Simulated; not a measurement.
# Au2K2F8, a composed functional: a self-consistent calculation at fixed positions

Program: an electronic-structure code (development build), plane waves with its own PAW datasets. The cell is a known structure type with other elements put in, then strained and with its atoms displaced. It was generated, and needn't be a real material.

## Input

Lengths are in Å, energies in eV and positions fractional. Keys for the starting density, mixing and convergence are left out.

```yaml
crystal:
  lattice:
    - [-0.000906, 5.872032, 0.000187]
    - [5.8683, -0.000906, -0.000443]
    - [2.934135, 2.935379, -5.800575]
  atoms:
    - { symbol: Au, position: [0.465217, 0.991586, 0.011279] }
    - { symbol: Au, position: [0.991099, 0.501895, 0.019092] }
    - { symbol: K, position: [0.246846, 0.264156, 0.500122] }
    - { symbol: K, position: [0.740981, 0.729927, 0.494865] }
    - { symbol: F, position: [0.779636, 0.283605, 0.773451] }
    - { symbol: F, position: [0.249313, 0.448571, 0.785807] }
    - { symbol: F, position: [0.480484, 0.945618, 0.77343] }
    - { symbol: F, position: [0.96233, 0.781972, 0.757992] }
    - { symbol: F, position: [0.713893, 0.537049, 0.215883] }
    - { symbol: F, position: [0.244945, 0.749045, 0.212065] }
    - { symbol: F, position: [0.030666, 0.213112, 0.237453] }
    - { symbol: F, position: [0.550975, 0.035548, 0.230558] }
kpoints:
  mp_grid: { grid: [4, 4, 3], shift: [0.5, 0.5, 0.5] }
magnetization:
  spin_polarized: false
scf:
  occupations: { method: fermi_dirac }
  lower_state_search: "off"
hamiltonian:
  pseudopotentials: { kind: paw }
  xc: { exchange: { pbe: 0.37, rpw86: 0.63 }, correlation: pbesol }
total_charge: -2
basis:
  ecutwfc: 420
```

## Result

- Free energy: -36029.4013 eV per cell, -3002.4501 eV per atom (its zero depends on the PAW datasets)
- Energy extrapolated to zero smearing: -36029.2839 eV per cell
- Valence electrons: 114
- k-points at the start of the run: 24
- Spin: not polarised

Electrons near each atom are the smooth valence density's integral over a sphere (radii in Å: Au 1.40, K 1.40, F 0.96). The spheres may overlap, only waves up to 11 Å⁻¹ are summed, and the values aren't ionic charges.

| Atom | Electrons |
|---|---|
| Au 1 | 19.72 |
| Au 2 | 19.12 |
| K 3 | 7.88 |
| K 4 | 7.89 |
| F 5 | 6.73 |
| F 6 | 6.80 |
| F 7 | 6.86 |
| F 8 | 6.75 |
| F 9 | 6.93 |
| F 10 | 7.17 |
| F 11 | 6.81 |
| F 12 | 6.77 |

Long-wave Fourier components of the smooth valence density, as its integral over the cell times exp(-iG·r), in electrons:

| h k l | d, Å | Re | Im |
|---|---|---|---|
| 0 0 1 | 5.800 | 25.9 | -3.11 |
| 1 0 0 | 5.239 | 0.26 | -1.22 |
| 1 0 1 | 5.239 | -0.36 | -1.70 |
| 0 1 1 | 5.237 | 0.47 | 0.61 |
| 0 1 0 | 5.236 | -0.11 | 1.29 |
| 1 -1 0 | 4.152 | -30.7 | -1.09 |
| 1 1 1 | 4.150 | -31.2 | -4.19 |
| 1 -1 -1 | 3.376 | -37.9 | -4.29 |
| 1 -1 1 | 3.376 | -39.6 | -1.16 |
| 1 1 2 | 3.375 | -38.9 | -0.57 |
| 1 1 0 | 3.375 | -36.9 | -6.46 |
| 1 0 -1 | 3.230 | -0.41 | -3.82 |
| 1 0 2 | 3.229 | -0.24 | -4.77 |
| 0 1 2 | 3.229 | 0.21 | 1.73 |

This state isn't known to be the ground state.
